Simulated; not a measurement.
# Ce2Ni2Se4, PBE: a self-consistent calculation at fixed positions

Program: an electronic-structure code (development build), plane waves with its own PAW datasets. The cell is a known structure type with other elements put in, then strained and with its atoms displaced. It was generated, and needn't be a real material.

## Input

Lengths are in Å, energies in eV and positions fractional. Keys for the starting density, mixing and convergence are left out.

```yaml
crystal:
  lattice:
    - [4.400798, -0.180224, -0.081144]
    - [2.420062, -5.843979, 0.022492]
    - [0.160498, 0.102342, -9.481347]
  atoms:
    - { symbol: Ce, position: [0.511369, 0.096863, 0.752117] }
    - { symbol: Ce, position: [0.567023, 0.861982, 0.229802] }
    - { symbol: Ni, position: [0.717738, 0.55494, 0.749567] }
    - { symbol: Ni, position: [0.307361, 0.408758, 0.251611] }
    - { symbol: Se, position: [0.121895, 0.696989, 0.941547] }
    - { symbol: Se, position: [0.889952, 0.313539, 0.438115] }
    - { symbol: Se, position: [0.854267, 0.309753, 0.072919] }
    - { symbol: Se, position: [0.188861, 0.689092, 0.558334] }
kpoints:
  mp_grid: { grid: [5, 3, 2], shift: [0.5, 0.5, 0.0] }
magnetization:
  spin_polarized: false
scf:
  occupations: { method: fermi_dirac }
  lower_state_search: "off"
hamiltonian:
  pseudopotentials: { kind: paw }
  xc: pbe
basis:
  ecutwfc: 420
```

## Result

- Free energy: -46707.9032 eV per cell, -5838.4879 eV per atom (its zero depends on the PAW datasets)
- Energy extrapolated to zero smearing: -46707.4573 eV per cell
- Valence electrons: 124
- k-points at the start of the run: 16
- Spin: not polarised

Electrons near each atom are the smooth valence density's integral over a sphere (radii in Å: Ce 1.40, Ni 1.38, Se 1.40). The spheres may overlap, only waves up to 11 Å⁻¹ are summed, and the values aren't ionic charges.

| Atom | Electrons |
|---|---|
| Ce 1 | 9.11 |
| Ce 2 | 9.12 |
| Ni 3 | 17.01 |
| Ni 4 | 17.06 |
| Se 5 | 14.74 |
| Se 6 | 14.72 |
| Se 7 | 14.75 |
| Se 8 | 14.71 |

Long-wave Fourier components of the smooth valence density, as its integral over the cell times exp(-iG·r), in electrons:

| h k l | d, Å | Re | Im |
|---|---|---|---|
| 0 0 1 | 9.475 | 0.82 | -1.50 |
| 0 1 0 | 5.739 | -37.3 | -1.36 |
| 0 1 -1 | 4.962 | 25.3 | 0.66 |
| 0 1 1 | 4.857 | -21.4 | 1.84 |
| 0 0 2 | 4.737 | -8.97 | -2.75 |
| 1 1 0 | 4.213 | 8.14 | -1.58 |
| 1 0 0 | 3.994 | 10.6 | 1.43 |
| 1 1 1 | 3.888 | 4.46 | 6.35 |
| 1 1 -1 | 3.812 | -8.20 | 0.87 |
| 1 0 1 | 3.737 | -10.8 | 4.31 |
| 0 1 -2 | 3.697 | 4.93 | 4.52 |
| 1 0 -1 | 3.627 | 13.2 | 4.92 |
| 0 1 2 | 3.611 | 5.46 | 3.67 |
| 1 1 2 | 3.190 | 26.1 | -4.62 |

This state isn't known to be the ground state.
